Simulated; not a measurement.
# Mg2Si2Ce, a composed functional: a self-consistent calculation at fixed positions

Program: an electronic-structure code (development build), plane waves with its own PAW datasets. The cell matches entry 1528260 of the Crystallography Open Database, at 1.049 times its volume per atom.

## Input

Lengths are in Å, energies in eV and positions fractional. Keys for the starting density, mixing and convergence are left out.

```yaml
crystal:
  lattice:
    - [4.31855216, 0.0, 0.0]
    - [0.0, 4.31855216, 0.0]
    - [0.0, 0.0, 5.85798899]
  atoms:
    - { symbol: Mg, position: [0.0, 0.5, 0.5] }
    - { symbol: Mg, position: [0.5, 0.0, 0.5] }
    - { symbol: Si, position: [0.5, 0.5, 0.24] }
    - { symbol: Si, position: [0.5, 0.5, 0.76] }
    - { symbol: Ce, position: [0.0, 0.0, 0.0] }
kpoints:
  mp_grid: { grid: [4, 4, 3], shift: [0.0, 0.0, 0.0] }
magnetization:
  spin_polarized: false
scf:
  occupations: { method: fermi_dirac }
  lower_state_search: "off"
hamiltonian:
  pseudopotentials: { kind: paw }
  xc: { exchange: { rpw86: 0.11, b88: 0.89 }, correlation: lyp }
basis:
  ecutwfc: 420
```

## Result

- Free energy: -11735.8110 eV per cell, -2347.1622 eV per atom (its zero depends on the PAW datasets)
- Energy extrapolated to zero smearing: -11735.6730 eV per cell
- Valence electrons: 40
- k-points at the start of the run: 12
- Spin: not polarised

Electrons near each atom are the smooth valence density's integral over a sphere (radii in Å: Mg 1.40, Si 1.40, Ce 1.40). The spheres may overlap, only waves up to 11 Å⁻¹ are summed, and the values aren't ionic charges.

| Atom | Electrons |
|---|---|
| Mg 1 | 9.14 |
| Mg 2 | 9.14 |
| Si 3 | 3.33 |
| Si 4 | 3.33 |
| Ce 5 | 9.26 |

Long-wave Fourier components of the smooth valence density, as its integral over the cell times exp(-iG·r), in electrons:

| h k l | d, Å | Re | Im |
|---|---|---|---|
| 0 0 1 | 5.858 | -8.38 | 0.00 |
| 0 1 0 | 4.319 | 2.71 | 0.00 |
| 1 0 0 | 4.319 | 2.71 | 0.00 |
| 0 1 1 | 3.476 | 5.50 | 0.00 |
| 0 1 -1 | 3.476 | 5.50 | 0.00 |
| 1 0 1 | 3.476 | 5.50 | 0.00 |
| 1 0 -1 | 3.476 | 5.50 | 0.00 |
| 1 1 0 | 3.054 | -7.34 | 0.00 |
| 1 -1 0 | 3.054 | -7.34 | 0.00 |
| 0 0 2 | 2.929 | 16.2 | 0.00 |
| 1 1 1 | 2.708 | 17.4 | 0.00 |
| 1 1 -1 | 2.708 | 17.4 | 0.00 |
| 1 -1 1 | 2.708 | 17.4 | 0.00 |
| 1 -1 -1 | 2.708 | 17.4 | 0.00 |

This state isn't known to be the ground state.
